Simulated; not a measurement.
# FeSc3C4, a composed functional: a self-consistent calculation at fixed positions

Program: an electronic-structure code (development build), plane waves with its own PAW datasets. The cell matches entry 4109720 of the Crystallography Open Database, at 1.018 times its volume per atom.

## Input

Lengths are in Å, energies in eV and positions fractional. Keys for the starting density, mixing and convergence are left out.

```yaml
crystal:
  lattice:
    - [0.0, 4.408708, 0.0]
    - [3.389588, 0.0, 0.0]
    - [1.694794, 2.204354, -6.08509]
  atoms:
    - { symbol: Fe, position: [0.0, 0.5, 0.0] }
    - { symbol: Sc, position: [0.5, 0.0, 0.0] }
    - { symbol: Sc, position: [0.81111, 0.81111, 0.37778] }
    - { symbol: Sc, position: [0.18889, 0.18889, 0.62222] }
    - { symbol: C, position: [0.4598, 0.6252, 0.7496] }
    - { symbol: C, position: [0.7906, 0.6252, 0.7496] }
    - { symbol: C, position: [0.5402, 0.3748, 0.2504] }
    - { symbol: C, position: [0.2094, 0.3748, 0.2504] }
kpoints:
  mp_grid: { grid: [4, 6, 3], shift: [0.5, 0.0, 0.5] }
magnetization:
  spin_polarized: false
scf:
  occupations: { method: fermi_dirac }
  lower_state_search: "off"
hamiltonian:
  pseudopotentials: { kind: paw }
  xc:
    exchange: { pbe: { weight: 1.0, kappa: 0.711, mu: 0.124 } }
    correlation: pbesol
basis:
  ecutwfc: 420
```

## Result

- Free energy: -11772.5680 eV per cell, -1471.5710 eV per atom (its zero depends on the PAW datasets)
- Energy extrapolated to zero smearing: -11772.5017 eV per cell
- Valence electrons: 65
- k-points at the start of the run: 36
- Spin: not polarised

Electrons near each atom are the smooth valence density's integral over a sphere (radii in Å: Fe 1.40, Sc 1.40, C 1.06). The spheres may overlap, only waves up to 11 Å⁻¹ are summed, and the values aren't ionic charges.

| Atom | Electrons |
|---|---|
| Fe 1 | 16.16 |
| Sc 2 | 9.97 |
| Sc 3 | 9.85 |
| Sc 4 | 9.85 |
| C 5 | 4.07 |
| C 6 | 4.07 |
| C 7 | 4.07 |
| C 8 | 4.07 |

Long-wave Fourier components of the smooth valence density, as its integral over the cell times exp(-iG·r), in electrons:

| h k l | d, Å | Re | Im |
|---|---|---|---|
| 0 0 1 | 6.085 | 10.5 | 0.00 |
| 1 0 0 | 4.145 | 7.05 | 0.00 |
| 1 0 1 | 4.145 | 7.05 | 0.00 |
| 0 1 0 | 3.265 | -7.30 | 0.00 |
| 0 1 1 | 3.265 | -7.30 | 0.00 |
| 0 0 2 | 3.042 | 8.97 | 0.00 |
| 1 0 2 | 2.985 | -3.18 | 0.00 |
| 1 0 -1 | 2.985 | -3.18 | 0.00 |
| 1 1 1 | 2.687 | -0.71 | 0.00 |
| 1 -1 0 | 2.687 | -0.71 | 0.00 |
| 0 1 2 | 2.601 | -9.25 | 0.00 |
| 0 1 -1 | 2.601 | -9.25 | 0.00 |
| 1 1 0 | 2.458 | -22.8 | 0.00 |
| 1 1 2 | 2.458 | -22.8 | 0.00 |

This state isn't known to be the ground state.
